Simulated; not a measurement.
# F6HgPd, a composed functional: a self-consistent calculation at fixed positions

Program: an electronic-structure code (development build), plane waves with its own PAW datasets. The cell is a known structure type with other elements put in, then strained and with its atoms displaced. It was generated, and needn't be a real material.

## Input

Lengths are in Å, energies in eV and positions fractional. Keys for the starting density, mixing and convergence are left out.

```yaml
crystal:
  lattice:
    - [5.1286, 0.008178, -0.01174]
    - [-2.557218, 4.481139, 0.036411]
    - [-2.573025, 1.524286, 4.828317]
  atoms:
    - { symbol: F, position: [0.231794, 0.071381, 0.714988] }
    - { symbol: F, position: [0.912452, 0.391322, 0.745788] }
    - { symbol: F, position: [0.593248, 0.730936, 0.7906] }
    - { symbol: F, position: [0.75402, 0.900742, 0.271759] }
    - { symbol: F, position: [0.083337, 0.605233, 0.216247] }
    - { symbol: F, position: [0.411922, 0.252783, 0.254926] }
    - { symbol: Hg, position: [0.499309, 0.485747, 0.497182] }
    - { symbol: Pd, position: [0.999888, 0.025208, 0.994789] }
kpoints:
  mp_grid: { grid: [4, 4, 4], shift: [0.0, 0.0, 0.0] }
magnetization:
  spin_polarized: false
scf:
  occupations: { method: fermi_dirac }
  lower_state_search: "off"
hamiltonian:
  pseudopotentials: { kind: paw }
  xc: { exchange: b88, correlation: vwn5 }
basis:
  ecutwfc: 420
```

## Result

- Free energy: -25901.0896 eV per cell, -3237.6362 eV per atom (its zero depends on the PAW datasets)
- Energy extrapolated to zero smearing: -25901.0550 eV per cell
- Valence electrons: 80
- k-points at the start of the run: 36
- Spin: not polarised

Electrons near each atom are the smooth valence density's integral over a sphere (radii in Å: F 0.96, Hg 1.40, Pd 1.40). The spheres may overlap, only waves up to 11 Å⁻¹ are summed, and the values aren't ionic charges.

| Atom | Electrons |
|---|---|
| F 1 | 6.65 |
| F 2 | 6.74 |
| F 3 | 6.63 |
| F 4 | 6.67 |
| F 5 | 6.66 |
| F 6 | 6.71 |
| Hg 7 | 18.77 |
| Pd 8 | 17.17 |

Long-wave Fourier components of the smooth valence density, as its integral over the cell times exp(-iG·r), in electrons:

| h k l | d, Å | Re | Im |
|---|---|---|---|
| 0 0 1 | 4.812 | -1.16 | 0.03 |
| 0 1 0 | 4.266 | -1.46 | -2.73 |
| 1 0 0 | 4.263 | -0.34 | 0.28 |
| 1 -1 -1 | 4.262 | -1.46 | 4.98 |
| 0 1 1 | 3.833 | 26.2 | 2.45 |
| 1 0 -1 | 3.788 | 27.9 | -0.69 |
| 1 -1 0 | 3.767 | 29.3 | 0.04 |
| 1 -1 -2 | 2.817 | 26.0 | -3.41 |
| 1 0 1 | 2.809 | 21.7 | 1.95 |
| 0 1 -1 | 2.793 | 18.3 | 1.25 |
| 1 1 0 | 2.587 | 8.09 | -1.43 |
| 1 -2 -1 | 2.579 | 2.72 | 2.44 |
| 2 -1 -1 | 2.564 | 6.78 | 0.62 |
| 0 1 2 | 2.443 | -3.23 | -1.31 |

This state isn't known to be the ground state.
